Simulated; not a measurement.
# Si2Pt2Gd, HSE06: a self-consistent calculation at fixed positions

Program: an electronic-structure code (development build), plane waves with its own PAW datasets. The cell is a known structure type with other elements put in, then strained and with its atoms displaced. It was generated, and needn't be a real material.

## Input

Lengths are in Å, energies in eV and positions fractional. Keys for the starting density, mixing and convergence are left out.

```yaml
crystal:
  lattice:
    - [0.065792, 4.238558, -0.058123]
    - [4.397752, 0.065792, -0.002336]
    - [2.234458, 2.219, -5.061764]
  atoms:
    - { symbol: Si, position: [0.43985, 0.371112, 0.220412] }
    - { symbol: Si, position: [0.604248, 0.630251, 0.750441] }
    - { symbol: Pt, position: [0.760333, 0.268442, 0.497076] }
    - { symbol: Pt, position: [0.272571, 0.776435, 0.481677] }
    - { symbol: Gd, position: [0.997719, 0.960022, 0.005326], spin: 7.0 }
kpoints:
  mp_grid: { grid: [3, 3, 2], shift: [0, 0, 0] }
magnetization:
  spin_polarized: true
scf:
  occupations: { method: fermi_dirac }
hamiltonian:
  pseudopotentials: { kind: paw }
  xc: hse06
basis:
  ecutwfc: 420
```

## Result

The hybrid ran on the mesh above. Its free energy and density were then corrected to a 5×5×4 mesh, by adding the change that a PBE run showed between the two meshes.

- Free energy: -35662.9123 eV per cell, -7132.5825 eV per atom (its zero depends on the PAW datasets)
- Valence electrons: 62
- k-points at the start of the run: 10
- Spin: collinear
- Total spin moment of the cell: about 7.5 μB

Electrons near each atom are the smooth valence density's integral over a sphere (radii in Å: Si 1.40, Pt 1.40, Gd 1.40). The spheres may overlap, only waves up to 11 Å⁻¹ are summed, and the values aren't ionic charges. The spin moments are the program's own, from other spheres that don't overlap.

| Atom | Electrons | Spin moment, μB |
|---|---|---|
| Si 1 | 3.59 | 0.02 |
| Si 2 | 3.58 | 0.02 |
| Pt 3 | 17.11 | 0.09 |
| Pt 4 | 17.12 | 0.09 |
| Gd 5 | 15.56 | 7.14 |

Long-wave Fourier components of the smooth valence density, as its integral over the cell times exp(-iG·r), in electrons:

| h k l | d, Å | Re | Im |
|---|---|---|---|
| 0 0 1 | 5.030 | -15.0 | -2.43 |
| 0 1 1 | 4.029 | 9.98 | 2.46 |
| 0 1 0 | 4.028 | 10.3 | 3.11 |
| 1 0 1 | 3.942 | 10.2 | -0.12 |
| 1 0 0 | 3.867 | 8.23 | 0.74 |
| 1 1 1 | 3.098 | -9.49 | 6.34 |
| 1 -1 0 | 3.005 | -9.85 | -3.56 |
| 0 1 2 | 2.667 | 8.37 | 1.83 |
| 0 1 -1 | 2.666 | 8.33 | 2.83 |
| 1 0 2 | 2.664 | 11.3 | -0.42 |
| 1 1 2 | 2.662 | 28.1 | -0.32 |
| 1 1 0 | 2.615 | 27.3 | -2.25 |
| 1 -1 1 | 2.601 | 27.0 | -0.42 |
| 1 0 -1 | 2.595 | 11.0 | 0.06 |

This state isn't known to be the ground state.
